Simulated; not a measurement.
# O8Li2Fe2P2, BLYP: a self-consistent calculation at fixed positions

Program: an electronic-structure code (development build), plane waves with its own PAW datasets. The cell is strained, with displaced atoms. It was generated, and needn't be a real material.

## Input

Lengths are in Å, energies in eV and positions fractional. Keys for the starting density, mixing and convergence are left out.

```yaml
crystal:
  lattice:
    - [2.767928, 4.215194, -0.03651]
    - [2.778205, -4.222068, 0.014694]
    - [0.024326, 0.038191, -6.057047]
  atoms:
    - { symbol: O, position: [0.695981, 0.763885, 0.751813] }
    - { symbol: O, position: [0.322615, 0.240013, 0.248236] }
    - { symbol: O, position: [0.765863, 0.703026, 0.246209] }
    - { symbol: O, position: [0.243408, 0.296935, 0.74916] }
    - { symbol: Li, position: [0.665437, 0.314, 0.747378] }
    - { symbol: Li, position: [0.320538, 0.675338, 0.257791] }
    - { symbol: Fe, position: [0.997595, 0.99028, 0.006534] }
    - { symbol: Fe, position: [0.003895, 0.011615, 0.490626] }
    - { symbol: P, position: [0.361153, 0.646616, 0.749801] }
    - { symbol: P, position: [0.640992, 0.343519, 0.245168] }
    - { symbol: O, position: [0.254967, 0.749436, 0.95701] }
    - { symbol: O, position: [0.744201, 0.25153, 0.452258] }
    - { symbol: O, position: [0.75712, 0.243983, 0.044959] }
    - { symbol: O, position: [0.252819, 0.748824, 0.547595] }
kpoints:
  mp_grid: { grid: [4, 4, 3], shift: [0.0, 0.0, 0.0] }
magnetization:
  spin_polarized: false
scf:
  occupations: { method: fermi_dirac, width: 0.0824 }
  lower_state_search: "off"
hamiltonian:
  pseudopotentials: { kind: paw }
  xc: blyp
basis:
  ecutwfc: 420
```

## Result

- Free energy: -15465.6342 eV per cell, -1104.6882 eV per atom (its zero depends on the PAW datasets)
- Energy extrapolated to zero smearing: -15465.6093 eV per cell
- Valence electrons: 96
- k-points at the start of the run: 26
- Spin: not polarised

Electrons near each atom are the smooth valence density's integral over a sphere (radii in Å: O 0.95, Li 1.40, Fe 1.40, P 1.39). The spheres may overlap, only waves up to 11 Å⁻¹ are summed, and the values aren't ionic charges.

| Atom | Electrons |
|---|---|
| O 1 | 5.88 |
| O 2 | 5.98 |
| O 3 | 5.80 |
| O 4 | 5.82 |
| Li 5 | 3.44 |
| Li 6 | 3.47 |
| Fe 7 | 15.49 |
| Fe 8 | 15.39 |
| P 9 | 9.46 |
| P 10 | 9.85 |
| O 11 | 5.93 |
| O 12 | 5.95 |
| O 13 | 5.95 |
| O 14 | 5.93 |

Long-wave Fourier components of the smooth valence density, as its integral over the cell times exp(-iG·r), in electrons:

| h k l | d, Å | Re | Im |
|---|---|---|---|
| 0 0 1 | 6.057 | 0.26 | -1.50 |
| 0 1 0 | 4.640 | 19.5 | -0.32 |
| 1 0 0 | 4.629 | 17.6 | 0.03 |
| 1 -1 0 | 4.218 | 20.2 | -0.15 |
| 1 0 1 | 3.702 | 6.60 | -0.53 |
| 0 1 -1 | 3.683 | 6.25 | 2.91 |
| 0 1 1 | 3.683 | -5.68 | 0.56 |
| 1 0 -1 | 3.654 | -5.86 | 1.99 |
| 1 -1 1 | 3.482 | -8.34 | -1.35 |
| 1 -1 -1 | 3.442 | 8.64 | 0.03 |
| 0 0 2 | 3.028 | 13.3 | 0.08 |
| 1 1 0 | 2.773 | 28.4 | 0.88 |
| 1 0 2 | 2.550 | 25.8 | -0.10 |
| 0 1 -2 | 2.536 | 24.6 | -0.26 |

This state isn't known to be the ground state.
